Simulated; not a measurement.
# Ge4Ba, PBE: a self-consistent calculation at fixed positions

Program: an electronic-structure code (development build), plane waves with its own PAW datasets. The cell is a known structure type with other elements put in, at an estimated volume. It was generated, and needn't be a real material.

## Input

Lengths are in Å, energies in eV and positions fractional. Keys for the starting density, mixing and convergence are left out.

```yaml
crystal:
  lattice:
    - [0.0, 4.550064, 0.0]
    - [4.550064, 0.0, 0.0]
    - [2.275032, 2.275032, -5.393223]
  atoms:
    - { symbol: Ge, position: [0.75, 0.25, 0.5] }
    - { symbol: Ge, position: [0.25, 0.75, 0.5] }
    - { symbol: Ge, position: [0.377, 0.377, 0.246] }
    - { symbol: Ge, position: [0.623, 0.623, 0.754] }
    - { symbol: Ba, position: [0.0, 0.0, 0.0] }
kpoints:
  mp_grid: { grid: [4, 4, 4], shift: [0.0, 0.0, 0.5] }
magnetization:
  spin_polarized: false
scf:
  occupations: { method: fermi_dirac }
  lower_state_search: "off"
hamiltonian:
  pseudopotentials: { kind: paw }
  xc: pbe
basis:
  ecutwfc: 420
```

## Result

- Free energy: -23130.4997 eV per cell, -4626.0999 eV per atom (its zero depends on the PAW datasets)
- Energy extrapolated to zero smearing: -23130.4719 eV per cell
- Valence electrons: 66
- k-points at the start of the run: 11
- Spin: not polarised

Electrons near each atom are the smooth valence density's integral over a sphere (radii in Å: Ge 1.40, Ba 1.40). The spheres may overlap, only waves up to 11 Å⁻¹ are summed, and the values aren't ionic charges.

| Atom | Electrons |
|---|---|
| Ge 1 | 12.94 |
| Ge 2 | 12.94 |
| Ge 3 | 13.02 |
| Ge 4 | 13.02 |
| Ba 5 | 7.38 |

Long-wave Fourier components of the smooth valence density, as its integral over the cell times exp(-iG·r), in electrons:

| h k l | d, Å | Re | Im |
|---|---|---|---|
| 0 0 1 | 5.393 | -17.0 | 0.00 |
| 0 1 0 | 4.192 | -10.8 | 0.00 |
| 0 1 1 | 4.192 | -10.8 | 0.00 |
| 1 0 0 | 4.192 | -10.8 | 0.00 |
| 1 0 1 | 4.192 | -10.8 | 0.00 |
| 1 1 1 | 3.217 | 3.80 | 0.00 |
| 1 -1 0 | 3.217 | 3.80 | 0.00 |
| 0 1 2 | 2.821 | 15.7 | 0.00 |
| 0 1 -1 | 2.821 | 15.7 | 0.00 |
| 1 0 2 | 2.821 | 15.7 | 0.00 |
| 1 0 -1 | 2.821 | 15.7 | 0.00 |
| 1 1 0 | 2.763 | 21.7 | 0.00 |
| 1 1 2 | 2.763 | 21.7 | 0.00 |
| 1 -1 1 | 2.763 | 21.7 | 0.00 |

This state isn't known to be the ground state.
